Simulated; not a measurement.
# Sb4Cd4Br4S8Se, r2SCAN: a self-consistent calculation at fixed positions

Program: an electronic-structure code (development build), plane waves with its own PAW datasets. The cell is a crystal's, with a point defect. It was generated, and needn't be a real material.

## Input

Lengths are in Å, energies in eV and positions fractional. Keys for the starting density, mixing and convergence are left out.

```yaml
crystal:
  lattice:
    - [0.076812, 7.896825, 0.035899]
    - [6.400391, -1.911004, 0.071061]
    - [0.066215, -0.042277, -9.696247]
  atoms:
    - { symbol: Sb, position: [0.128735, 0.581098, 0.285814] }
    - { symbol: Sb, position: [0.64488, 0.58996, 0.33508] }
    - { symbol: Sb, position: [0.373185, 0.440009, 0.658644] }
    - { symbol: Sb, position: [0.836939, 0.445643, 0.694383] }
    - { symbol: Cd, position: [0.997976, 0.989908, 0.000892] }
    - { symbol: Cd, position: [0.504039, 0.021378, 0.020619] }
    - { symbol: Cd, position: [0.017228, 0.015941, 0.501278] }
    - { symbol: Cd, position: [0.50783, 0.999562, 0.497093] }
    - { symbol: Br, position: [0.189337, 0.712952, 0.923078] }
    - { symbol: Br, position: [0.687183, 0.716393, 0.915031] }
    - { symbol: Br, position: [0.318613, 0.272071, 0.077712] }
    - { symbol: Br, position: [0.825352, 0.272975, 0.04848] }
    - { symbol: S, position: [0.174205, 0.731292, 0.552792] }
    - { symbol: S, position: [0.672117, 0.706857, 0.549828] }
    - { symbol: S, position: [0.314424, 0.270715, 0.444878] }
    - { symbol: S, position: [0.828613, 0.308745, 0.465051] }
    - { symbol: S, position: [0.435004, 0.802462, 0.260122] }
    - { symbol: S, position: [0.961102, 0.834174, 0.260636] }
    - { symbol: S, position: [0.040371, 0.160943, 0.743837] }
    - { symbol: S, position: [0.535815, 0.18581, 0.712426] }
    - { symbol: Se, position: [0.343163, 0.081159, 0.270818] }
kpoints:
  mp_grid: { grid: [3, 3, 2], shift: [0.0, 0.5, 0.0] }
magnetization:
  spin_polarized: false
scf:
  occupations: { method: fermi_dirac }
  lower_state_search: "off"
hamiltonian:
  pseudopotentials: { kind: paw }
  xc: r2scan
basis:
  ecutwfc: 500
```

## Result

- Free energy: -82968.7839 eV per cell, -3950.8945 eV per atom (its zero depends on the PAW datasets)
- Energy extrapolated to zero smearing: -82968.6960 eV per cell
- Valence electrons: 232
- k-points at the start of the run: 10
- Spin: not polarised

Electrons near each atom are the smooth valence density's integral over a sphere (radii in Å: Sb 1.40, Cd 1.40, Br 1.40, S 1.32, Se 1.40). The spheres may overlap, only waves up to 11 Å⁻¹ are summed, and the values aren't ionic charges.

| Atom | Electrons |
|---|---|
| Sb 1 | 12.96 |
| Sb 2 | 13.19 |
| Sb 3 | 13.09 |
| Sb 4 | 12.94 |
| Cd 5 | 18.61 |
| Cd 6 | 18.59 |
| Cd 7 | 18.74 |
| Cd 8 | 18.80 |
| Br 9 | 6.06 |
| Br 10 | 6.09 |
| Br 11 | 6.26 |
| Br 12 | 6.12 |
| S 13 | 5.26 |
| S 14 | 5.56 |
| S 15 | 5.72 |
| S 16 | 5.37 |
| S 17 | 5.63 |
| S 18 | 5.40 |
| S 19 | 5.24 |
| S 20 | 5.46 |
| Se 21 | 15.67 |

Long-wave Fourier components of the smooth valence density, as the integral over the cell of the density times exp(-iG·r), in electrons:

| h k l | d, Å | Re | Im |
|---|---|---|---|
| 0 0 1 | 9.696 | -25.2 | -16.9 |
| 1 0 0 | 7.589 | -8.79 | -11.3 |
| 0 1 0 | 6.419 | 38.1 | -5.69 |
| 1 0 -1 | 6.005 | 23.3 | -6.13 |
| 1 0 1 | 5.947 | -9.89 | 9.19 |
| 1 -1 0 | 5.747 | 1.41 | -20.9 |
| 0 1 -1 | 5.366 | 1.59 | 16.3 |
| 0 1 1 | 5.339 | 29.4 | -15.0 |
| 1 -1 -1 | 4.950 | 5.37 | -3.05 |
| 1 -1 1 | 4.938 | -16.1 | 6.84 |
| 0 0 2 | 4.848 | 33.1 | -3.64 |
| 1 1 0 | 4.344 | -9.73 | -7.47 |
| 1 0 -2 | 4.104 | 5.75 | 7.34 |
| 1 0 2 | 4.067 | 0.61 | 14.0 |

This state isn't known to be the ground state.
